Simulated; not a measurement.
# O6Co2Sr4Cl2, PBE: a self-consistent calculation at fixed positions

Program: an electronic-structure code (development build), plane waves with its own PAW datasets. The cell is strained, with displaced atoms. It was generated, and needn't be a real material.

## Input

Lengths are in Å, energies in eV and positions fractional. Keys for the starting density, mixing and convergence are left out.

```yaml
crystal:
  lattice:
    - [3.965516, -0.025511, 0.008567]
    - [-0.025511, 3.857821, 0.032914]
    - [0.031412, 0.120679, 14.360928]
  atoms:
    - { symbol: O, position: [0.263539, 0.261582, 0.072517] }
    - { symbol: O, position: [0.778894, 0.736222, 0.934836] }
    - { symbol: Co, position: [0.231982, 0.292562, 0.204099] }
    - { symbol: Co, position: [0.72802, 0.812521, 0.79376] }
    - { symbol: Sr, position: [0.770259, 0.75991, 0.344731] }
    - { symbol: Sr, position: [0.252244, 0.276673, 0.657785] }
    - { symbol: Sr, position: [0.732914, 0.751158, 0.084546] }
    - { symbol: Sr, position: [0.233973, 0.267209, 0.896137] }
    - { symbol: Cl, position: [0.24142, 0.213724, 0.429733] }
    - { symbol: Cl, position: [0.732572, 0.763059, 0.58294] }
    - { symbol: O, position: [0.208369, 0.690443, 0.230279] }
    - { symbol: O, position: [0.739196, 0.228094, 0.238844] }
    - { symbol: O, position: [0.777185, 0.229616, 0.771426] }
    - { symbol: O, position: [0.261974, 0.728456, 0.769096] }
kpoints:
  mp_grid: { grid: [5, 5, 2], shift: [0.5, 0.5, 0.5] }
magnetization:
  spin_polarized: false
scf:
  occupations: { method: fermi_dirac }
  lower_state_search: "off"
hamiltonian:
  pseudopotentials: { kind: paw }
  xc: pbe
basis:
  ecutwfc: 420
```

## Result

- Free energy: -30004.8036 eV per cell, -2143.2003 eV per atom (its zero depends on the PAW datasets)
- Energy extrapolated to zero smearing: -30004.6944 eV per cell
- Valence electrons: 124
- k-points at the start of the run: 25
- Spin: not polarised

Electrons near each atom are the smooth valence density's integral over a sphere (radii in Å: O 0.95, Co 1.39, Sr 1.40, Cl 1.28). The spheres may overlap, only waves up to 11 Å⁻¹ are summed, and the values aren't ionic charges.

| Atom | Electrons |
|---|---|
| O 1 | 5.60 |
| O 2 | 5.62 |
| Co 3 | 17.84 |
| Co 4 | 17.61 |
| Sr 5 | 8.13 |
| Sr 6 | 8.13 |
| Sr 7 | 8.17 |
| Sr 8 | 8.11 |
| Cl 9 | 6.27 |
| Cl 10 | 6.28 |
| O 11 | 5.80 |
| O 12 | 5.61 |
| O 13 | 5.78 |
| O 14 | 5.65 |

Long-wave Fourier components of the smooth valence density, as its integral over the cell times exp(-iG·r), in electrons:

| h k l | d, Å | Re | Im |
|---|---|---|---|
| 0 0 1 | 14.359 | 15.9 | 1.30 |
| 0 0 2 | 7.180 | -34.9 | 0.30 |
| 0 0 3 | 4.786 | -16.7 | -1.06 |
| 1 0 0 | 3.965 | 2.00 | 0.01 |
| 0 1 0 | 3.857 | -0.16 | -0.62 |
| 1 0 1 | 3.827 | -17.6 | -3.37 |
| 1 0 -1 | 3.818 | 18.3 | 3.84 |
| 0 1 1 | 3.741 | -19.4 | 8.16 |
| 0 1 -1 | 3.709 | 15.5 | -7.44 |
| 0 0 4 | 3.590 | 9.08 | -1.85 |
| 1 0 2 | 3.478 | -16.3 | 2.21 |
| 1 0 -2 | 3.464 | 14.1 | -0.65 |
| 0 1 2 | 3.422 | -13.3 | 7.69 |
| 0 1 -2 | 3.374 | 13.4 | -4.04 |

This state isn't known to be the ground state.
